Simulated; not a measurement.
# F6CrHg, r2SCAN +U: a self-consistent calculation at fixed positions

Program: an electronic-structure code (development build), plane waves with its own PAW datasets. The cell matches entry 1525284 of the Crystallography Open Database, at 0.981 times its volume per atom.

## Input

Lengths are in Å, energies in eV and positions fractional. Keys for the starting density, mixing and convergence are left out.

```yaml
crystal:
  lattice:
    - [2.54793068, 1.47105235, 4.72519907]
    - [-2.54793068, 1.47105235, 4.72519907]
    - [0.0, -2.94209477, 4.72519907]
  atoms:
    - { symbol: F, position: [0.2385, 0.6185, 0.9285] }
    - { symbol: F, position: [0.9285, 0.2385, 0.6185] }
    - { symbol: F, position: [0.6185, 0.9285, 0.2385] }
    - { symbol: F, position: [0.7615, 0.3815, 0.0715] }
    - { symbol: F, position: [0.0715, 0.7615, 0.3815] }
    - { symbol: F, position: [0.3815, 0.0715, 0.7615] }
    - { symbol: Cr, position: [0.0, 0.0, 0.0] }
    - { symbol: Hg, position: [0.5, 0.5, 0.5] }
kpoints:
  mp_grid: { grid: [4, 4, 4], shift: [0.5, 0.5, 0.5] }
magnetization:
  spin_polarized: true
scf:
  occupations: { method: gaussian, width: 0.1476 }
hamiltonian:
  pseudopotentials: { kind: paw }
  xc: r2scan
  hubbard:
    projectors: atomic
    sites: [{ species: Cr, l: d, u: 4.89, j: 0.87 }]
total_charge: 1
basis:
  ecutwfc: 500
```

## Result

- Free energy: -22069.5985 eV per cell, -2758.6998 eV per atom (its zero depends on the PAW datasets)
- Energy extrapolated to zero smearing: -22069.5848 eV per cell
- Valence electrons: 75
- k-points at the start of the run: 32 (the crystal's symmetry wasn't imposed)
- Spin: collinear
- Total spin moment of the cell: about 1.0 μB

Electrons near each atom are the smooth valence density's integral over a sphere (radii in Å: F 0.96, Cr 1.40, Hg 1.40). The spheres may overlap, only waves up to 11 Å⁻¹ are summed, and the values aren't ionic charges. The spin moments are the program's own, from other spheres that don't overlap.

| Atom | Electrons | Spin moment, μB |
|---|---|---|
| F 1 | 6.65 | -0.18 |
| F 2 | 6.65 | -0.18 |
| F 3 | 6.65 | -0.18 |
| F 4 | 6.65 | -0.18 |
| F 5 | 6.65 | -0.18 |
| F 6 | 6.65 | -0.18 |
| Cr 7 | 14.35 | 1.95 |
| Hg 8 | 18.19 | -0.32 |

Eigenvalues of the Hubbard occupation matrices (spin up; spin down):

- Cr 7 3d: 0.45 0.45 0.84 0.84 0.94; 0.16 0.17 0.17 0.41 0.41

Long-wave Fourier components of the smooth valence density, as its integral over the cell times exp(-iG·r), in electrons:

| h k l | d, Å | Re | Im |
|---|---|---|---|
| 1 1 1 | 4.725 | 3.71 | 0.00 |
| 0 1 0 | 4.214 | -1.51 | 0.00 |
| 1 0 0 | 4.214 | -1.51 | 0.00 |
| 0 0 1 | 4.214 | -1.51 | 0.00 |
| 1 1 0 | 3.746 | 26.3 | 0.00 |
| 0 1 1 | 3.746 | 26.3 | 0.00 |
| 1 0 1 | 3.746 | 26.3 | 0.00 |
| 1 2 1 | 2.763 | 19.5 | 0.00 |
| 2 1 1 | 2.763 | 19.5 | 0.00 |
| 1 1 2 | 2.763 | 19.5 | 0.00 |
| 0 1 -1 | 2.548 | 4.46 | 0.00 |
| 1 0 -1 | 2.548 | 4.46 | 0.00 |
| 1 -1 0 | 2.548 | 4.46 | 0.00 |
| 2 2 1 | 2.385 | -3.85 | 0.00 |

This state isn't known to be the ground state.
